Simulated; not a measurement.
# Cu4La2, PBE: a self-consistent calculation at fixed positions

Program: an electronic-structure code (development build), plane waves with its own PAW datasets. The cell is strained, with displaced atoms. It was generated, and needn't be a real material.

## Input

Lengths are in Å, energies in eV and positions fractional. Keys for the starting density, mixing and convergence are left out.

```yaml
crystal:
  lattice:
    - [4.295652, 0.213307, -0.031757]
    - [-1.990915, 3.617754, 3.801358]
    - [1.935279, -3.525114, 3.678014]
  atoms:
    - { symbol: Cu, position: [0.312513, 0.079244, 0.38122] }
    - { symbol: Cu, position: [0.298939, 0.574174, 0.944045] }
    - { symbol: Cu, position: [0.665815, 0.418847, 0.074278] }
    - { symbol: Cu, position: [0.660293, 0.922136, 0.555396] }
    - { symbol: La, position: [0.039196, 0.992792, 0.98732] }
    - { symbol: La, position: [0.005297, 0.506194, 0.502776] }
kpoints:
  mp_grid: { grid: [5, 4, 4], shift: [0.5, 0.5, 0.5] }
magnetization:
  spin_polarized: false
scf:
  occupations: { method: cold, width: 0.0106 }
  lower_state_search: "off"
hamiltonian:
  pseudopotentials: { kind: paw }
  xc: pbe
basis:
  ecutwfc: 420
```

## Result

- Free energy: -39001.6820 eV per cell, -6500.2803 eV per atom (its zero depends on the PAW datasets)
- Energy extrapolated to zero smearing: -39001.6819 eV per cell
- Valence electrons: 98
- k-points at the start of the run: 40
- Spin: not polarised

Electrons near each atom are the smooth valence density's integral over a sphere (radii in Å: Cu 1.40, La 1.40). The spheres may overlap, only waves up to 11 Å⁻¹ are summed, and the values aren't ionic charges.

| Atom | Electrons |
|---|---|
| Cu 1 | 18.68 |
| Cu 2 | 18.66 |
| Cu 3 | 18.67 |
| Cu 4 | 18.59 |
| La 5 | 8.31 |
| La 6 | 8.27 |

Long-wave Fourier components of the smooth valence density, as its integral over the cell times exp(-iG·r), in electrons:

| h k l | d, Å | Re | Im |
|---|---|---|---|
| 0 1 0 | 5.302 | -0.08 | -0.14 |
| 0 0 1 | 5.167 | 2.71 | -6.93 |
| 1 0 0 | 3.867 | -16.4 | -4.30 |
| 1 -1 0 | 3.741 | -1.95 | -1.74 |
| 0 1 1 | 3.738 | -51.8 | -4.65 |
| 1 0 1 | 3.687 | -2.46 | -1.25 |
| 0 1 -1 | 3.663 | -24.5 | 1.36 |
| 1 -1 1 | 3.544 | -20.1 | -6.36 |
| 1 1 0 | 2.738 | -1.26 | 0.59 |
| 1 0 -1 | 2.720 | 3.28 | -7.12 |
| 1 -1 -1 | 2.690 | 29.2 | -1.28 |
| 1 1 1 | 2.686 | 30.4 | 3.46 |
| 0 2 0 | 2.651 | 36.7 | 0.59 |
| 1 -2 0 | 2.607 | 33.4 | 1.36 |

This state isn't known to be the ground state.
